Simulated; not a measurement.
# Ca3PGe, PBE: a self-consistent calculation at fixed positions

Program: an electronic-structure code (development build), plane waves with its own PAW datasets. The cell is a known structure type with other elements put in, at an estimated volume. It was generated, and needn't be a real material.

## Input

Lengths are in Å, energies in eV and positions fractional. Keys for the starting density, mixing and convergence are left out.

```yaml
crystal:
  lattice:
    - [4.939892, 0.0, 0.0]
    - [0.0, 4.939892, 0.0]
    - [0.0, 0.0, 4.939892]
  atoms:
    - { symbol: Ca, position: [0.5, 0.5, 0.0] }
    - { symbol: Ca, position: [0.0, 0.5, 0.5] }
    - { symbol: Ca, position: [0.5, 0.0, 0.5] }
    - { symbol: P, position: [0.5, 0.5, 0.5] }
    - { symbol: Ge, position: [0.0, 0.0, 0.0] }
kpoints:
  mp_grid: { grid: [4, 4, 4], shift: [0.5, 0.5, 0.5] }
magnetization:
  spin_polarized: false
scf:
  occupations: { method: fermi_dirac }
  lower_state_search: "off"
hamiltonian:
  pseudopotentials: { kind: paw }
  xc: pbe
basis:
  ecutwfc: 420
```

## Result

- Free energy: -10502.9346 eV per cell, -2100.5869 eV per atom (its zero depends on the PAW datasets)
- Energy extrapolated to zero smearing: -10502.8706 eV per cell
- Valence electrons: 49
- k-points at the start of the run: 4
- Spin: not polarised

Electrons near each atom are the smooth valence density's integral over a sphere (radii in Å: Ca 1.40, P 1.39, Ge 1.40). The spheres may overlap, only waves up to 11 Å⁻¹ are summed, and the values aren't ionic charges.

| Atom | Electrons |
|---|---|
| Ca 1 | 8.68 |
| Ca 2 | 8.68 |
| Ca 3 | 8.68 |
| P 4 | 5.18 |
| Ge 5 | 12.68 |

Long-wave Fourier components of the smooth valence density, as its integral over the cell times exp(-iG·r), in electrons:

| h k l | d, Å | Re | Im |
|---|---|---|---|
| 0 0 1 | 4.940 | 0.65 | 0.00 |
| 0 1 0 | 4.940 | 0.65 | 0.00 |
| 1 0 0 | 4.940 | 0.65 | 0.00 |
| 0 1 1 | 3.493 | 6.81 | 0.00 |
| 0 1 -1 | 3.493 | 6.81 | 0.00 |
| 1 0 1 | 3.493 | 6.81 | 0.00 |
| 1 0 -1 | 3.493 | 6.81 | 0.00 |
| 1 1 0 | 3.493 | 6.81 | 0.00 |
| 1 -1 0 | 3.493 | 6.81 | 0.00 |
| 1 1 1 | 2.852 | 23.8 | 0.00 |
| 1 1 -1 | 2.852 | 23.8 | 0.00 |
| 1 -1 1 | 2.852 | 23.8 | 0.00 |
| 1 -1 -1 | 2.852 | 23.8 | 0.00 |
| 0 0 2 | 2.470 | 23.6 | 0.00 |

This state isn't known to be the ground state.
